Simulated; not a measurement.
# Se2CrCuS, a composed functional: a self-consistent calculation at fixed positions

Program: an electronic-structure code (development build), plane waves with its own PAW datasets. The cell is a crystal's, with a point defect. It was generated, and needn't be a real material.

## Input

Lengths are in Å, energies in eV and positions fractional. Keys for the starting density, mixing and convergence are left out.

```yaml
crystal:
  lattice:
    - [4.011099, 0.045163, -0.030546]
    - [-1.966437, 3.414936, 0.022753]
    - [-2.046165, 1.138428, 7.202516]
  atoms:
    - { symbol: Se, position: [0.271329, 0.74005, 0.783297] }
    - { symbol: Cr, position: [0.003991, 0.995478, 0.010821], spin: 3.0 }
    - { symbol: Cu, position: [0.141966, 0.861035, 0.436869], spin: 1.0 }
    - { symbol: Se, position: [0.730685, 0.257497, 0.217983] }
    - { symbol: S, position: [0.164109, 0.244841, 0.642846] }
kpoints:
  mp_grid: { grid: [3, 3, 2], shift: [0, 0, 0] }
magnetization:
  spin_polarized: true
scf:
  occupations: { method: fermi_dirac }
  lower_state_search: full
hamiltonian:
  pseudopotentials: { kind: paw }
  xc:
    exchange: pbe
    correlation: pbe
    exx: { coeff: 0.476, omega: 0.285 }
basis:
  ecutwfc: 420
```

## Result

The hybrid ran on the mesh above. Its free energy and density were then corrected to a 5×5×3 mesh, by adding the change that a PBE run showed between the two meshes.

- Free energy: -21846.6958 eV per cell, -4369.3392 eV per atom (its zero depends on the PAW datasets)
- Valence electrons: 71
- Spin: collinear
- Total spin moment of the cell: about 3.5 μB

Electrons near each atom are the smooth valence density's integral over a sphere (radii in Å: Se 1.40, Cr 1.40, Cu 1.40, S 1.32). The spheres may overlap, only waves up to 11 Å⁻¹ are summed, and the values aren't ionic charges. The spin moments are the program's own, from other spheres that don't overlap.

| Atom | Electrons | Spin moment, μB |
|---|---|---|
| Se 1 | 15.35 | -0.09 |
| Cr 2 | 12.74 | 3.70 |
| Cu 3 | 18.34 | -0.01 |
| Se 4 | 15.05 | -0.04 |
| S 5 | 5.57 | -0.08 |

Long-wave Fourier components of the smooth valence density, as its integral over the cell times exp(-iG·r), in electrons:

| h k l | d, Å | Re | Im |
|---|---|---|---|
| 0 0 1 | 7.184 | -1.05 | -3.92 |
| 0 0 2 | 3.592 | -1.68 | 6.59 |
| 1 0 0 | 3.447 | 18.4 | -14.7 |
| 1 -1 -1 | 3.395 | 17.5 | 9.72 |
| 0 1 0 | 3.392 | 18.7 | 8.81 |
| 1 0 -1 | 3.338 | -20.3 | 15.6 |
| 0 1 1 | 3.279 | -15.1 | -13.0 |
| 1 -1 0 | 3.254 | -13.1 | -13.6 |
| 1 0 1 | 2.920 | 17.4 | 8.12 |
| 1 -1 -2 | 2.914 | 16.1 | -5.50 |
| 0 1 -1 | 2.892 | 14.8 | -4.02 |
| 1 0 -2 | 2.731 | 2.92 | -11.6 |
| 0 1 2 | 2.693 | -1.85 | 13.3 |
| 1 -1 1 | 2.664 | -3.80 | 13.4 |

This state isn't known to be the ground state.
